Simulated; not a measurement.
# Ba2Cd2Sb2F2, r2SCAN: a self-consistent calculation at fixed positions

Program: an electronic-structure code (development build), plane waves with its own PAW datasets. The cell is strained, with displaced atoms. It was generated, and needn't be a real material.

## Input

Lengths are in Å, energies in eV and positions fractional. Keys for the starting density, mixing and convergence are left out.

```yaml
crystal:
  lattice:
    - [4.718179, -0.048215, -0.13235]
    - [-0.048215, 4.53087, -0.073302]
    - [-0.28151, -0.155913, 10.013443]
  atoms:
    - { symbol: Ba, position: [0.257482, 0.303849, 0.326144], spin: 0.125 }
    - { symbol: Ba, position: [0.744044, 0.763401, 0.638001], spin: 0.125 }
    - { symbol: Cd, position: [0.297367, 0.777092, 0.961796], spin: 0.125 }
    - { symbol: Cd, position: [0.776295, 0.207291, 0.996595], spin: 0.125 }
    - { symbol: Sb, position: [0.308172, 0.242078, 0.820058], spin: 0.125 }
    - { symbol: Sb, position: [0.758562, 0.762868, 0.201275], spin: 0.125 }
    - { symbol: F, position: [0.250071, 0.731061, 0.491789], spin: 0.125 }
    - { symbol: F, position: [0.690302, 0.237146, 0.4869], spin: 0.125 }
kpoints:
  mp_grid: { grid: [4, 4, 2], shift: [0.0, 0.5, 0.0] }
magnetization:
  spin_polarized: true
scf:
  occupations: { method: fermi_dirac, width: 0.0225 }
hamiltonian:
  pseudopotentials: { kind: paw }
  xc: r2scan
basis:
  ecutwfc: 500
total_charge: 1.0
```

## Result

- Free energy: -43100.8526 eV per cell, -5387.6066 eV per atom (its zero depends on the PAW datasets)
- Energy extrapolated to zero smearing: -43100.8508 eV per cell
- Valence electrons: 103
- k-points at the start of the run: 16
- Spin: collinear
- Total spin moment of the cell: about 0.5 μB

Electrons near each atom are the smooth valence density's integral over a sphere (radii in Å: Ba 1.40, Cd 1.40, Sb 1.40, F 0.96). The spheres may overlap, only waves up to 11 Å⁻¹ are summed, and the values aren't ionic charges. The spin moments are the program's own, from other spheres that don't overlap.

| Atom | Electrons | Spin moment, μB |
|---|---|---|
| Ba 1 | 7.32 | 0.01 |
| Ba 2 | 7.27 | 0.00 |
| Cd 3 | 18.76 | 0.00 |
| Cd 4 | 18.67 | 0.00 |
| Sb 5 | 13.20 | 0.02 |
| Sb 6 | 13.03 | 0.21 |
| F 7 | 6.70 | 0.00 |
| F 8 | 6.70 | 0.01 |

Long-wave Fourier components of the smooth valence density, as its integral over the cell times exp(-iG·r), in electrons:

| h k l | d, Å | Re | Im |
|---|---|---|---|
| 0 0 1 | 9.998 | 24.4 | 2.21 |
| 0 0 2 | 4.999 | 22.8 | 11.6 |
| 1 0 0 | 4.712 | -8.66 | 0.73 |
| 0 1 0 | 4.528 | 6.99 | 0.55 |
| 1 0 -1 | 4.358 | -15.6 | 4.36 |
| 0 1 -1 | 4.176 | -0.25 | -4.96 |
| 1 0 1 | 4.172 | 13.7 | -5.70 |
| 0 1 1 | 4.075 | 16.5 | -0.30 |
| 1 0 -2 | 3.530 | -28.3 | 6.59 |
| 0 1 -2 | 3.412 | -9.30 | -1.13 |
| 1 0 2 | 3.336 | 23.7 | -4.06 |
| 0 0 3 | 3.333 | 4.11 | 14.2 |
| 0 1 2 | 3.303 | 19.9 | -1.67 |
| 1 -1 0 | 3.302 | -12.3 | 4.81 |

This state isn't known to be the ground state.
